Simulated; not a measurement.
# F6Rb2Th, PBE: a self-consistent calculation at fixed positions

Program: an electronic-structure code (development build), plane waves with its own PAW datasets. The cell matches entry 2310863 of the Crystallography Open Database, at 0.984 times its volume per atom.

## Input

Lengths are in Å, energies in eV and positions fractional. Keys for the starting density, mixing and convergence are left out.

```yaml
crystal:
  lattice:
    - [3.406856, 5.900843, 0.0]
    - [-3.406856, 5.900843, 0.0]
    - [0.0, 0.0, 3.80971]
  atoms:
    - { symbol: F, position: [0.22, 0.78, 0.5] }
    - { symbol: F, position: [0.78, 0.0, 0.5] }
    - { symbol: F, position: [0.0, 0.22, 0.5] }
    - { symbol: Rb, position: [0.3333, 0.3334, 0.5] }
    - { symbol: Rb, position: [0.6667, 0.6666, 0.5] }
    - { symbol: F, position: [0.64, 0.36, 0.0] }
    - { symbol: F, position: [0.36, 0.0, 0.0] }
    - { symbol: F, position: [0.0, 0.64, 0.0] }
    - { symbol: Th, position: [0.0, 0.0, 0.0] }
kpoints:
  mp_grid: { grid: [3, 3, 5], shift: [0.0, 0.0, 0.0] }
magnetization:
  spin_polarized: false
scf:
  occupations: { method: fermi_dirac }
  lower_state_search: "off"
hamiltonian:
  pseudopotentials: { kind: paw }
  xc: pbe
basis:
  ecutwfc: 420
```

## Result

- Free energy: -24633.7735 eV per cell, -2737.0859 eV per atom (its zero depends on the PAW datasets)
- Energy extrapolated to zero smearing: -24633.7735 eV per cell
- Valence electrons: 72
- k-points at the start of the run: 12
- Spin: not polarised

Electrons near each atom are the smooth valence density's integral over a sphere (radii in Å: F 0.96, Rb 1.40, Th 1.40). The spheres may overlap, only waves up to 11 Å⁻¹ are summed, and the values aren't ionic charges.

| Atom | Electrons |
|---|---|
| F 1 | 6.73 |
| F 2 | 6.73 |
| F 3 | 6.73 |
| Rb 4 | 7.49 |
| Rb 5 | 7.49 |
| F 6 | 6.69 |
| F 7 | 6.68 |
| F 8 | 6.69 |
| Th 9 | 8.40 |

Long-wave Fourier components of the smooth valence density, as its integral over the cell times exp(-iG·r), in electrons:

| h k l | d, Å | Re | Im |
|---|---|---|---|
| 0 1 0 | 5.901 | 8.58 | 0.00 |
| 1 0 0 | 5.901 | 8.59 | 0.00 |
| 1 1 0 | 5.901 | 8.59 | 0.00 |
| 0 0 1 | 3.810 | -5.22 | 0.00 |
| 1 2 0 | 3.407 | 2.67 | -5.64 |
| 1 -1 0 | 3.407 | 2.67 | -5.64 |
| 2 1 0 | 3.407 | 2.67 | 5.64 |
| 0 1 1 | 3.201 | -0.56 | 0.00 |
| 0 1 -1 | 3.201 | -0.56 | 0.00 |
| 1 0 1 | 3.201 | -0.56 | 0.00 |
| 1 0 -1 | 3.201 | -0.56 | 0.00 |
| 1 1 1 | 3.201 | -0.56 | 0.00 |
| 1 1 -1 | 3.201 | -0.56 | 0.00 |
| 0 2 0 | 2.950 | -1.62 | 0.00 |

This state isn't known to be the ground state.
